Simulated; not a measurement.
# CuAlF4, B3LYP: a self-consistent calculation at fixed positions

Program: an electronic-structure code (development build), plane waves with its own PAW datasets. The cell is a known structure type with other elements put in, then strained and with its atoms displaced. It was generated, and needn't be a real material.

## Input

Lengths are in Å, energies in eV and positions fractional. Keys for the starting density, mixing and convergence are left out.

```yaml
crystal:
  lattice:
    - [3.353706, 0.010567, -0.009226]
    - [0.010567, 3.388879, -0.00105]
    - [-0.016243, -0.001849, 5.871656]
  atoms:
    - { symbol: Cu, position: [0.045808, 0.035326, 0.992691], spin: 1.0 }
    - { symbol: Al, position: [0.532789, 0.516513, 0.493867] }
    - { symbol: F, position: [0.460734, 0.981004, 0.515687] }
    - { symbol: F, position: [0.979888, 0.499465, 0.529799] }
    - { symbol: F, position: [0.510837, 0.48731, 0.213719] }
    - { symbol: F, position: [0.454204, 0.497999, 0.764236] }
kpoints:
  mp_grid: { grid: [3, 3, 2], shift: [0, 0, 0] }
magnetization:
  spin_polarized: true
scf:
  occupations: { method: fermi_dirac }
hamiltonian:
  pseudopotentials: { kind: paw }
  xc: b3lyp
basis:
  ecutwfc: 420
```

## Result

The hybrid ran on the mesh above. Its free energy and density were then corrected to a 5×5×3 mesh, by adding the change that a BLYP run showed between the two meshes.

- Free energy: -10419.6594 eV per cell, -1736.6099 eV per atom (its zero depends on the PAW datasets)
- Valence electrons: 50
- k-points at the start of the run: 10
- Spin: collinear, with every site's spin moment under 0.01 μB

Electrons near each atom are the smooth valence density's integral over a sphere (radii in Å: Cu 1.40, Al 1.40, F 0.96). The spheres may overlap, only waves up to 11 Å⁻¹ are summed, and the values aren't ionic charges.

| Atom | Electrons |
|---|---|
| Cu 1 | 17.76 |
| Al 2 | 8.28 |
| F 3 | 6.95 |
| F 4 | 6.99 |
| F 5 | 6.82 |
| F 6 | 6.86 |

Long-wave Fourier components of the smooth valence density, as its integral over the cell times exp(-iG·r), in electrons:

| h k l | d, Å | Re | Im |
|---|---|---|---|
| 0 0 1 | 5.872 | 4.57 | 2.82 |
| 0 1 0 | 3.389 | 2.48 | -3.15 |
| 1 0 0 | 3.354 | 2.65 | -6.12 |
| 0 1 -1 | 2.936 | 13.0 | -4.01 |
| 0 0 2 | 2.936 | 15.0 | -3.14 |
| 0 1 1 | 2.934 | 12.5 | -3.98 |
| 1 0 -1 | 2.919 | 10.4 | -4.84 |
| 1 0 1 | 2.905 | 14.5 | -2.43 |
| 1 1 0 | 2.391 | 11.6 | -7.41 |
| 1 -1 0 | 2.376 | 12.9 | -1.50 |
| 0 1 -2 | 2.220 | 20.6 | -4.87 |
| 0 1 2 | 2.218 | 21.0 | 1.23 |
| 1 1 -1 | 2.218 | 21.6 | -2.91 |
| 1 0 -2 | 2.215 | 19.4 | -4.55 |

This state isn't known to be the ground state.
